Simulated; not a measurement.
# Se, a composed functional: a self-consistent calculation at fixed positions

Program: an electronic-structure code (development build), plane waves with its own PAW datasets. The system is an isolated atom, molecule or cluster in a periodic box.

## Input

Lengths are in Å, energies in eV and positions fractional. Keys for the starting density, mixing and convergence are left out.

```yaml
crystal:
  lattice:
    - [11.052577, 0.0, 0.0]
    - [0.0, 11.940645, 0.0]
    - [0.0, 0.0, 9.701282]
  atoms:
    - { symbol: Se, position: [0.257409, 0.162946, 0.454011] }
kpoints:
  mp_grid: { grid: [1, 1, 1], shift: [0.0, 0.0, 0.0] }
magnetization:
  spin_polarized: false
scf:
  occupations: { method: gaussian, width: 0.1497 }
  lower_state_search: "off"
hamiltonian:
  pseudopotentials: { kind: paw }
  xc: { exchange: b88, correlation: pbe }
basis:
  ecutwfc: 420
```

## Result

- Free energy: -5477.1428 eV per cell, -5477.1428 eV per atom (its zero depends on the PAW datasets)
- Energy extrapolated to zero smearing: -5477.0273 eV per cell
- Valence electrons: 16
- k-points at the start of the run: 1
- Spin: not polarised

Electrons near each atom are the smooth valence density's integral over a sphere (radii in Å: Se 1.40). The spheres may overlap, only waves up to 11 Å⁻¹ are summed, and the values aren't ionic charges.

| Atom | Electrons |
|---|---|
| Se 1 | 14.46 |

Long-wave Fourier components of the smooth valence density, as its integral over the cell times exp(-iG·r), in electrons:

| h k l | d, Å | Re | Im |
|---|---|---|---|
| 0 1 0 | 11.941 | 8.07 | -13.3 |
| 1 0 0 | 11.053 | -0.72 | -15.4 |
| 0 0 1 | 9.701 | -14.6 | -4.35 |
| 1 1 0 | 8.111 | -13.1 | -7.19 |
| 1 -1 0 | 8.111 | 12.4 | -8.38 |
| 0 1 1 | 7.529 | -11.0 | 9.95 |
| 0 1 -1 | 7.529 | -3.79 | 14.3 |
| 1 0 1 | 7.291 | -3.54 | 14.3 |
| 1 0 -1 | 7.291 | 4.86 | 13.9 |
| 1 1 1 | 6.223 | 10.1 | 10.2 |
| 1 1 -1 | 6.223 | 14.0 | 3.01 |
| 1 -1 1 | 6.223 | -13.7 | 4.30 |
| 1 -1 -1 | 6.223 | -9.11 | 11.1 |
| 0 2 0 | 5.970 | -6.53 | -12.6 |

This state isn't known to be the ground state.
